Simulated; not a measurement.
# Ba3MgTa2O9, PBE: a self-consistent calculation at fixed positions

Program: an electronic-structure code (development build), plane waves with its own PAW datasets. The cell matches entry 4000400 of the Crystallography Open Database, at 0.982 times its volume per atom.

## Input

Lengths are in Å, energies in eV and positions fractional. Keys for the starting density, mixing and convergence are left out.

```yaml
crystal:
  lattice:
    - [5.73932, 0.0, 0.0]
    - [-2.869655, 4.970396, 0.0]
    - [0.0, 0.0, 7.051336]
  atoms:
    - { symbol: Ba, position: [0.33333, 0.66667, 0.665] }
    - { symbol: Ba, position: [0.66667, 0.33333, 0.335] }
    - { symbol: Ba, position: [0.0, 0.0, 0.0] }
    - { symbol: Mg, position: [0.0, 0.0, 0.5] }
    - { symbol: Ta, position: [0.33333, 0.66667, 0.1776] }
    - { symbol: Ta, position: [0.66667, 0.33333, 0.8224] }
    - { symbol: O, position: [0.5, 0.0, 0.0] }
    - { symbol: O, position: [0.0, 0.5, 0.0] }
    - { symbol: O, position: [0.5, 0.5, 0.0] }
    - { symbol: O, position: [0.17082, 0.34164, 0.32515] }
    - { symbol: O, position: [0.65836, 0.82918, 0.32515] }
    - { symbol: O, position: [0.17082, 0.82918, 0.32515] }
    - { symbol: O, position: [0.34164, 0.17082, 0.67485] }
    - { symbol: O, position: [0.82918, 0.65836, 0.67485] }
    - { symbol: O, position: [0.82918, 0.17082, 0.67485] }
kpoints:
  mp_grid: { grid: [4, 4, 3], shift: [0.0, 0.0, 0.5] }
magnetization:
  spin_polarized: false
scf:
  occupations: { method: fermi_dirac }
  lower_state_search: "off"
hamiltonian:
  pseudopotentials: { kind: paw }
  xc: pbe
basis:
  ecutwfc: 420
```

## Result

- Free energy: -44766.6623 eV per cell, -2984.4442 eV per atom (its zero depends on the PAW datasets)
- Energy extrapolated to zero smearing: -44766.6623 eV per cell
- Valence electrons: 120
- k-points at the start of the run: 9
- Spin: not polarised

Electrons near each atom are the smooth valence density's integral over a sphere (radii in Å: Ba 1.40, Mg 1.40, Ta 1.40, O 0.95). The spheres may overlap, only waves up to 11 Å⁻¹ are summed, and the values aren't ionic charges.

| Atom | Electrons |
|---|---|
| Ba 1 | 7.42 |
| Ba 2 | 7.42 |
| Ba 3 | 7.43 |
| Mg 4 | 9.60 |
| Ta 5 | 12.01 |
| Ta 6 | 12.01 |
| O 7 | 5.76 |
| O 8 | 5.76 |
| O 9 | 5.76 |
| O 10 | 5.76 |
| O 11 | 5.76 |
| O 12 | 5.76 |
| O 13 | 5.76 |
| O 14 | 5.76 |
| O 15 | 5.76 |

Long-wave Fourier components of the smooth valence density, as its integral over the cell times exp(-iG·r), in electrons:

| h k l | d, Å | Re | Im |
|---|---|---|---|
| 0 0 1 | 7.051 | 2.01 | 0.00 |
| 0 1 0 | 4.970 | -2.10 | 0.00 |
| 1 0 0 | 4.970 | -2.10 | 0.00 |
| 1 -1 0 | 4.970 | -2.10 | 0.00 |
| 0 1 1 | 4.063 | 3.01 | 0.00 |
| 0 1 -1 | 4.063 | -24.6 | 0.00 |
| 1 0 1 | 4.063 | -24.6 | 0.00 |
| 1 0 -1 | 4.063 | 3.01 | 0.00 |
| 1 -1 1 | 4.063 | 3.01 | 0.00 |
| 1 -1 -1 | 4.063 | -24.6 | 0.00 |
| 0 0 2 | 3.526 | -4.21 | 0.00 |
| 0 1 2 | 2.876 | 15.5 | 0.00 |
| 0 1 -2 | 2.876 | 2.36 | 0.00 |
| 1 0 2 | 2.876 | 2.36 | 0.00 |

This state isn't known to be the ground state.
